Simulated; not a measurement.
# Zn2S4Br4, a composed functional: a self-consistent calculation at fixed positions

Program: an electronic-structure code (development build), plane waves with its own PAW datasets. The cell is a known structure type with other elements put in, at an estimated volume, with no exact symmetry. It was generated, and needn't be a real material.

## Input

Lengths are in Å, energies in eV and positions fractional. Keys for the starting density, mixing and convergence are left out.

```yaml
crystal:
  lattice:
    - [-0.01085807, -0.00419353, 6.05099795]
    - [7.2167, -0.04286483, -0.0128466]
    - [3.57485841, 6.43172612, -3.03642683]
  atoms:
    - { symbol: Zn, position: [0.238818, 0.999926, 0.014808] }
    - { symbol: Zn, position: [0.727368, 0.986673, 0.00876] }
    - { symbol: S, position: [0.900237, 0.240832, 0.84207] }
    - { symbol: S, position: [0.120995, 0.736923, 0.188417] }
    - { symbol: S, position: [0.608728, 0.078842, 0.181154] }
    - { symbol: S, position: [0.415452, 0.963176, 0.795633] }
    - { symbol: Br, position: [0.137453, 0.184631, 0.321349] }
    - { symbol: Br, position: [0.87343, 0.818141, 0.699988] }
    - { symbol: Br, position: [0.34695, 0.477609, 0.695418] }
    - { symbol: Br, position: [0.621124, 0.516186, 0.30551] }
kpoints:
  mp_grid: { grid: [4, 3, 3], shift: [0.0, 0.5, 0.5] }
magnetization:
  spin_polarized: false
scf:
  occupations: { method: fermi_dirac, width: 0.0256 }
  lower_state_search: "off"
hamiltonian:
  pseudopotentials: { kind: paw }
  xc: { exchange: { pbe: 0.47, rpw86: 0.53 }, correlation: lda }
basis:
  ecutwfc: 420
```

## Result

- Free energy: -21802.3978 eV per cell, -2180.2398 eV per atom (its zero depends on the PAW datasets)
- Energy extrapolated to zero smearing: -21802.3805 eV per cell
- Valence electrons: 76
- k-points at the start of the run: 19
- Spin: not polarised

Electrons near each atom are the smooth valence density's integral over a sphere (radii in Å: Zn 1.40, S 1.32, Br 1.40). The spheres may overlap, only waves up to 11 Å⁻¹ are summed, and the values aren't ionic charges.

| Atom | Electrons |
|---|---|
| Zn 1 | 11.74 |
| Zn 2 | 11.98 |
| S 3 | 5.16 |
| S 4 | 5.16 |
| S 5 | 5.21 |
| S 6 | 5.20 |
| Br 7 | 5.81 |
| Br 8 | 5.80 |
| Br 9 | 5.81 |
| Br 10 | 5.82 |

Long-wave Fourier components of the smooth valence density, as its integral over the cell times exp(-iG·r), in electrons:

| h k l | d, Å | Re | Im |
|---|---|---|---|
| 0 0 1 | 6.451 | 21.5 | -1.46 |
| 0 1 0 | 6.330 | 23.8 | -0.58 |
| 0 1 1 | 6.266 | 23.8 | 0.01 |
| 1 0 -1 | 5.481 | 0.04 | 0.87 |
| 1 0 0 | 5.475 | -0.95 | -0.88 |
| 1 -1 -1 | 4.645 | -3.62 | 0.07 |
| 1 1 0 | 4.628 | 0.57 | 1.54 |
| 1 -1 0 | 3.781 | 2.17 | 0.50 |
| 1 1 -1 | 3.776 | 2.25 | 2.12 |
| 1 -1 -2 | 3.758 | 0.14 | -0.87 |
| 1 1 1 | 3.745 | -4.13 | -1.55 |
| 0 1 -1 | 3.714 | 24.0 | 0.57 |
| 0 1 2 | 3.675 | 25.3 | -2.98 |
| 0 2 1 | 3.608 | 5.44 | 0.56 |

This state isn't known to be the ground state.
